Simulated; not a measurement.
# Au8Sb16, a composed functional: a self-consistent calculation at fixed positions

Program: an electronic-structure code (development build), plane waves with its own PAW datasets. The cell is a slab in vacuum. It was generated, and needn't be a real material.

## Input

Lengths are in Å, energies in eV and positions fractional. Keys for the starting density, mixing and convergence are left out.

```yaml
crystal:
  lattice:
    - [6.639902, 0.0, 0.0]
    - [-0.015709, 9.500996, 0.0]
    - [0.0, 0.0, 18.253002]
  atoms:
    - { symbol: Au, position: [0.969265, 0.428021, 0.230742] }
    - { symbol: Au, position: [0.048966, 0.887295, 0.476933] }
    - { symbol: Au, position: [0.517665, 0.180832, 0.08469] }
    - { symbol: Au, position: [0.483787, 0.667564, 0.357853] }
    - { symbol: Au, position: [0.459613, 0.641946, 0.102236] }
    - { symbol: Au, position: [0.533648, 0.142945, 0.363705] }
    - { symbol: Au, position: [0.02313, 0.912457, 0.224145] }
    - { symbol: Au, position: [0.014131, 0.408038, 0.473437] }
    - { symbol: Sb, position: [0.397032, 0.777, 0.214509] }
    - { symbol: Sb, position: [0.373803, 0.25246, 0.498976] }
    - { symbol: Sb, position: [0.156634, 0.721994, 0.039684] }
    - { symbol: Sb, position: [0.094465, 0.147501, 0.272423] }
    - { symbol: Sb, position: [0.868932, 0.30574, 0.098778] }
    - { symbol: Sb, position: [0.885348, 0.79049, 0.359617] }
    - { symbol: Sb, position: [0.604312, 0.938228, 0.029165] }
    - { symbol: Sb, position: [0.633714, 0.36513, 0.296937] }
    - { symbol: Sb, position: [0.631279, 0.038807, 0.232684] }
    - { symbol: Sb, position: [0.622259, 0.505533, 0.494303] }
    - { symbol: Sb, position: [0.866444, 0.678312, 0.14981] }
    - { symbol: Sb, position: [0.891541, 0.130069, 0.422557] }
    - { symbol: Sb, position: [0.100078, 0.061698, 0.099553] }
    - { symbol: Sb, position: [0.148228, 0.540006, 0.342864] }
    - { symbol: Sb, position: [0.348151, 0.399684, 0.155191] }
    - { symbol: Sb, position: [0.42357, 0.865487, 0.418479] }
kpoints:
  mp_grid: { grid: [3, 2, 1], shift: [0.5, 0.5, 0.0] }
magnetization:
  spin_polarized: false
scf:
  occupations: { method: fermi_dirac }
  lower_state_search: "off"
hamiltonian:
  pseudopotentials: { kind: paw }
  xc: { exchange: r2scan, correlation: pbesol }
basis:
  ecutwfc: 500
```

## Result

- Free energy: -209542.7917 eV per cell, -8730.9497 eV per atom (its zero depends on the PAW datasets)
- Energy extrapolated to zero smearing: -209542.5779 eV per cell
- Valence electrons: 392
- k-points at the start of the run: 3
- Spin: not polarised

Electrons near each atom are the smooth valence density's integral over a sphere (radii in Å: Au 1.40, Sb 1.40). The spheres may overlap, only waves up to 11 Å⁻¹ are summed, and the values aren't ionic charges.

| Atom | Electrons |
|---|---|
| Au 1 | 18.03 |
| Au 2 | 17.87 |
| Au 3 | 17.96 |
| Au 4 | 18.23 |
| Au 5 | 18.15 |
| Au 6 | 18.04 |
| Au 7 | 18.08 |
| Au 8 | 17.77 |
| Sb 9 | 13.14 |
| Sb 10 | 12.96 |
| Sb 11 | 13.09 |
| Sb 12 | 13.11 |
| Sb 13 | 13.09 |
| Sb 14 | 13.08 |
| Sb 15 | 12.94 |
| Sb 16 | 13.09 |
| Sb 17 | 13.03 |
| Sb 18 | 12.94 |
| Sb 19 | 13.06 |
| Sb 20 | 13.03 |
| Sb 21 | 13.03 |
| Sb 22 | 13.14 |
| Sb 23 | 13.07 |
| Sb 24 | 13.35 |

Long-wave Fourier components of the smooth valence density, as its integral over the cell times exp(-iG·r), in electrons:

| h k l | d, Å | Re | Im |
|---|---|---|---|
| 0 0 1 | 18.253 | -29.2 | -236 |
| 0 1 0 | 9.501 | 7.25 | 0.07 |
| 0 0 2 | 9.127 | 15.6 | -7.23 |
| 0 1 1 | 8.428 | 13.6 | 7.13 |
| 0 1 -1 | 8.428 | 8.16 | 16.2 |
| 1 0 0 | 6.640 | -2.42 | -4.12 |
| 0 1 2 | 6.582 | -4.07 | 6.35 |
| 0 1 -2 | 6.582 | 12.0 | -10.0 |
| 1 0 1 | 6.240 | -12.1 | -4.18 |
| 1 0 -1 | 6.240 | -15.0 | 0.60 |
| 0 0 3 | 6.084 | -33.2 | -73.9 |
| 1 -1 0 | 5.447 | -16.7 | 3.24 |
| 1 1 0 | 5.438 | 21.2 | 4.78 |
| 1 0 2 | 5.369 | -21.4 | -9.17 |

This state isn't known to be the ground state.
